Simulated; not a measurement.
# TbAl2Ge2, PBE: a self-consistent calculation at fixed positions

Program: an electronic-structure code (development build), plane waves with its own PAW datasets. The cell matches entry 1537022 of the Crystallography Open Database, at 1.049 times its volume per atom.

## Input

Lengths are in Å, energies in eV and positions fractional. Keys for the starting density, mixing and convergence are left out.

```yaml
crystal:
  lattice:
    - [4.305905, 0.0, 0.0]
    - [-2.152953, 3.729028, 0.0]
    - [0.0, 0.0, 6.767729]
  atoms:
    - { symbol: Tb, position: [0.0, 0.0, 0.0] }
    - { symbol: Al, position: [0.3333, 0.6667, 0.6438] }
    - { symbol: Al, position: [0.6667, 0.3333, 0.3562] }
    - { symbol: Ge, position: [0.3333, 0.6667, 0.2585] }
    - { symbol: Ge, position: [0.6667, 0.3333, 0.7415] }
kpoints:
  mp_grid: { grid: [5, 5, 3], shift: [0.0, 0.0, 0.0] }
magnetization:
  spin_polarized: false
scf:
  occupations: { method: fermi_dirac }
  lower_state_search: "off"
hamiltonian:
  pseudopotentials: { kind: paw }
  xc: pbe
basis:
  ecutwfc: 420
```

## Result

- Free energy: -19605.9697 eV per cell, -3921.1939 eV per atom (its zero depends on the PAW datasets)
- Energy extrapolated to zero smearing: -19605.5282 eV per cell
- Valence electrons: 53
- k-points at the start of the run: 24
- Spin: not polarised

Electrons near each atom are the smooth valence density's integral over a sphere (radii in Å: Tb 1.40, Al 1.40, Ge 1.40). The spheres may overlap, only waves up to 11 Å⁻¹ are summed, and the values aren't ionic charges.

| Atom | Electrons |
|---|---|
| Tb 1 | 16.85 |
| Al 2 | 2.12 |
| Al 3 | 2.12 |
| Ge 4 | 13.14 |
| Ge 5 | 13.14 |

Long-wave Fourier components of the smooth valence density, as its integral over the cell times exp(-iG·r), in electrons:

| h k l | d, Å | Re | Im |
|---|---|---|---|
| 0 0 1 | 6.768 | 12.8 | 0.00 |
| 0 1 0 | 3.729 | 1.57 | 0.00 |
| 1 0 0 | 3.729 | 1.57 | 0.00 |
| 1 -1 0 | 3.729 | 1.56 | 0.00 |
| 0 0 2 | 3.384 | -8.30 | 0.00 |
| 0 1 1 | 3.266 | 30.0 | 0.00 |
| 0 1 -1 | 3.266 | -3.41 | 0.00 |
| 1 0 1 | 3.266 | -3.41 | 0.00 |
| 1 0 -1 | 3.266 | 30.0 | 0.00 |
| 1 -1 1 | 3.266 | 30.0 | 0.00 |
| 1 -1 -1 | 3.266 | -3.41 | 0.00 |
| 0 1 2 | 2.506 | 17.2 | 0.00 |
| 0 1 -2 | 2.506 | 20.0 | 0.00 |
| 1 0 2 | 2.506 | 20.0 | 0.00 |

This state isn't known to be the ground state.
